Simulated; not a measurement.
# SeO2Yb2, LDA: a self-consistent calculation at fixed positions

Program: an electronic-structure code (development build), plane waves with its own PAW datasets. The cell is strained, with displaced atoms. It was generated, and needn't be a real material.

## Input

Lengths are in Å, energies in eV and positions fractional. Keys for the starting density, mixing and convergence are left out.

```yaml
crystal:
  lattice:
    - [1.884051, 3.291143, -0.055439]
    - [-1.94176, 3.324461, -0.002525]
    - [-0.094222, -0.05959, 6.833195]
  atoms:
    - { symbol: Se, position: [0.021211, 0.007152, 0.004426] }
    - { symbol: O, position: [0.315069, 0.342994, 0.618574] }
    - { symbol: O, position: [0.66251, 0.628458, 0.400396] }
    - { symbol: Yb, position: [0.310978, 0.31792, 0.299584] }
    - { symbol: Yb, position: [0.698721, 0.693596, 0.718071] }
kpoints:
  mp_grid: { grid: [6, 5, 3], shift: [0.5, 0.0, 0.5] }
magnetization:
  spin_polarized: false
scf:
  occupations: { method: fermi_dirac }
  lower_state_search: "off"
hamiltonian:
  pseudopotentials: { kind: paw }
  xc: lda
basis:
  ecutwfc: 420
```

## Result

- Free energy: -33623.0438 eV per cell, -6724.6088 eV per atom (its zero depends on the PAW datasets)
- Energy extrapolated to zero smearing: -33622.8319 eV per cell
- Valence electrons: 76
- k-points at the start of the run: 45
- Spin: not polarised

Electrons near each atom are the smooth valence density's integral over a sphere (radii in Å: Se 1.40, O 0.95, Yb 1.40). The spheres may overlap, only waves up to 11 Å⁻¹ are summed, and the values aren't ionic charges.

| Atom | Electrons |
|---|---|
| Se 1 | 15.08 |
| O 2 | 5.66 |
| O 3 | 5.65 |
| Yb 4 | 22.14 |
| Yb 5 | 22.17 |

Long-wave Fourier components of the smooth valence density, as its integral over the cell times exp(-iG·r), in electrons:

| h k l | d, Å | Re | Im |
|---|---|---|---|
| 0 0 1 | 6.830 | -5.19 | 0.74 |
| 0 0 2 | 3.415 | -16.7 | 2.51 |
| 0 1 0 | 3.337 | -7.61 | -0.60 |
| 1 1 0 | 3.307 | -17.9 | -1.01 |
| 1 0 0 | 3.285 | -4.89 | -1.50 |
| 0 1 1 | 3.016 | -6.26 | 1.88 |
| 1 0 -1 | 2.999 | 41.6 | -0.57 |
| 1 1 -1 | 2.998 | 3.40 | 0.32 |
| 0 1 -1 | 2.980 | 43.1 | 0.42 |
| 1 1 1 | 2.956 | 35.3 | -5.77 |
| 1 0 1 | 2.924 | -7.54 | 0.65 |
| 1 0 -2 | 2.408 | 10.6 | 0.05 |
| 0 1 2 | 2.405 | 24.3 | -3.95 |
| 1 1 -2 | 2.397 | 29.4 | -1.94 |

This state isn't known to be the ground state.
